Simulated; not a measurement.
# CoMn, PBE: a self-consistent calculation at fixed positions

Program: an electronic-structure code (development build), plane waves with its own PAW datasets. The cell is a known structure type with other elements put in, at an estimated volume. It was generated, and needn't be a real material.

## Input

Lengths are in Å, energies in eV and positions fractional. Keys for the starting density, mixing and convergence are left out.

```yaml
crystal:
  lattice:
    - [2.63606527, 0.0, 0.0]
    - [-1.31803264, 2.28289949, 0.0]
    - [0.0, 0.0, 4.27042574]
  atoms:
    - { symbol: Co, position: [0.333333333, 0.666666667, 0.25], spin: 2.78, spin_axis: [0.0, 0.0, 1.0] }
    - { symbol: Mn, position: [0.666666667, 0.333333333, 0.75], spin: 4.17, spin_axis: [0.86603, 0.0, -0.5] }
kpoints:
  mp_grid: { grid: [8, 8, 4], shift: [0.0, 0.0, 0.0] }
magnetization:
  noncollinear: true
  spin_orbit: false
scf:
  occupations: { method: fermi_dirac }
hamiltonian:
  pseudopotentials: { kind: paw }
  xc: pbe
basis:
  ecutwfc: 420
```

## Result

The moments were held by a constraint that the input above leaves out: spin_locking {"lock_directions": true}.

- Free energy: -9024.3965 eV per cell, -4512.1983 eV per atom (its zero depends on the PAW datasets)
- Energy extrapolated to zero smearing: -9024.3393 eV per cell
- Valence electrons: 32
- k-points at the start of the run: 30
- Spin: spinor wavefunctions
- Total spin moment of the cell: about (1.3, 0.0, 0.5) μB

Electrons near each atom are the smooth valence density's integral over a sphere (radii in Å: Co 1.39, Mn 1.40). The spheres may overlap, only waves up to 11 Å⁻¹ are summed, and the values aren't ionic charges. The spin moments are the program's own, under a smooth weight round each atom that overlaps its neighbours', so an atom can show some of a neighbour's spin and they needn't add up to the total.

| Atom | Electrons | Spin moment (x, y, z), μB |
|---|---|---|
| Co 1 | 16.63 | 0.01, 0.00, 1.28 |
| Mn 2 | 14.63 | 1.25, 0.00, -0.73 |

Long-wave Fourier components of the smooth valence density, as its integral over the cell times exp(-iG·r), in electrons:

| h k l | d, Å | Re | Im |
|---|---|---|---|
| 0 0 1 | 4.270 | 0.00 | -2.14 |
| 1 0 0 | 2.283 | -9.49 | -1.87 |
| 1 -1 0 | 2.283 | -9.49 | 1.87 |
| 0 1 0 | 2.283 | -9.49 | 1.87 |
| 0 0 2 | 2.135 | -18.0 | 0.00 |
| 1 0 1 | 2.013 | -14.8 | 1.04 |
| 1 0 -1 | 2.013 | 14.8 | -1.04 |
| 1 -1 1 | 2.013 | 14.8 | 1.04 |
| 1 -1 -1 | 2.013 | -14.8 | -1.04 |
| 0 1 1 | 2.013 | 14.8 | 1.04 |
| 0 1 -1 | 2.013 | -14.8 | -1.04 |
| 0 1 2 | 1.559 | 6.47 | -1.65 |
| 0 1 -2 | 1.559 | 6.47 | -1.65 |
| 1 0 2 | 1.559 | 6.47 | 1.65 |
